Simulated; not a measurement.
# S4K4Mn2, PBE: a self-consistent calculation at fixed positions

Program: an electronic-structure code (development build), plane waves with its own PAW datasets. The cell is a known structure type with other elements put in, then strained and with its atoms displaced. It was generated, and needn't be a real material.

## Input

Lengths are in Å, energies in eV and positions fractional. Keys for the starting density, mixing and convergence are left out.

```yaml
crystal:
  lattice:
    - [-0.081066, -0.19134, 6.744657]
    - [7.298457, 0.14103, -0.088202]
    - [3.822767, 7.068895, -3.612766]
  atoms:
    - { symbol: S, position: [0.836606, 0.258936, 0.75591] }
    - { symbol: S, position: [0.144701, 0.675908, 0.264586] }
    - { symbol: S, position: [0.612912, 0.068018, 0.258917] }
    - { symbol: S, position: [0.362857, 0.886999, 0.768363] }
    - { symbol: K, position: [0.136216, 0.175317, 0.308909] }
    - { symbol: K, position: [0.825785, 0.812671, 0.723269] }
    - { symbol: K, position: [0.358378, 0.451144, 0.716794] }
    - { symbol: K, position: [0.647198, 0.545729, 0.269487] }
    - { symbol: Mn, position: [0.265586, 0.992013, 0.980019] }
    - { symbol: Mn, position: [0.737299, 0.008429, 0.993386] }
kpoints:
  mp_grid: { grid: [3, 3, 3], shift: [0.5, 0.0, 0.0] }
magnetization:
  spin_polarized: false
scf:
  occupations: { method: fermi_dirac }
  lower_state_search: "off"
hamiltonian:
  pseudopotentials: { kind: paw }
  xc: pbe
basis:
  ecutwfc: 420
```

## Result

- Free energy: -17558.2054 eV per cell, -1755.8205 eV per atom (its zero depends on the PAW datasets)
- Energy extrapolated to zero smearing: -17557.8668 eV per cell
- Valence electrons: 90
- k-points at the start of the run: 14
- Spin: not polarised

Electrons near each atom are the smooth valence density's integral over a sphere (radii in Å: S 1.32, K 1.40, Mn 1.40). The spheres may overlap, only waves up to 11 Å⁻¹ are summed, and the values aren't ionic charges.

| Atom | Electrons |
|---|---|
| S 1 | 5.16 |
| S 2 | 5.09 |
| S 3 | 5.08 |
| S 4 | 5.13 |
| K 5 | 7.80 |
| K 6 | 7.81 |
| K 7 | 7.82 |
| K 8 | 7.81 |
| Mn 9 | 13.81 |
| Mn 10 | 13.88 |

Long-wave Fourier components of the smooth valence density, as its integral over the cell times exp(-iG·r), in electrons:

| h k l | d, Å | Re | Im |
|---|---|---|---|
| 0 0 1 | 6.891 | 20.8 | 2.47 |
| 0 1 1 | 6.549 | 23.6 | 4.68 |
| 0 1 0 | 6.348 | 25.1 | 0.79 |
| 1 0 -1 | 6.190 | -3.33 | 2.90 |
| 1 0 0 | 5.922 | -4.73 | 0.92 |
| 1 -1 -1 | 5.004 | -3.37 | -1.45 |
| 1 1 0 | 4.894 | 0.78 | 0.11 |
| 1 -1 -2 | 4.186 | -11.5 | 0.32 |
| 1 1 -1 | 4.019 | 7.29 | -1.52 |
| 1 1 1 | 3.961 | -7.45 | 1.24 |
| 0 1 2 | 3.954 | 29.1 | 5.00 |
| 1 -1 0 | 3.925 | 4.26 | 2.27 |
| 1 0 -2 | 3.898 | -4.03 | -3.48 |
| 0 1 -1 | 3.823 | 27.9 | -1.75 |

This state isn't known to be the ground state.
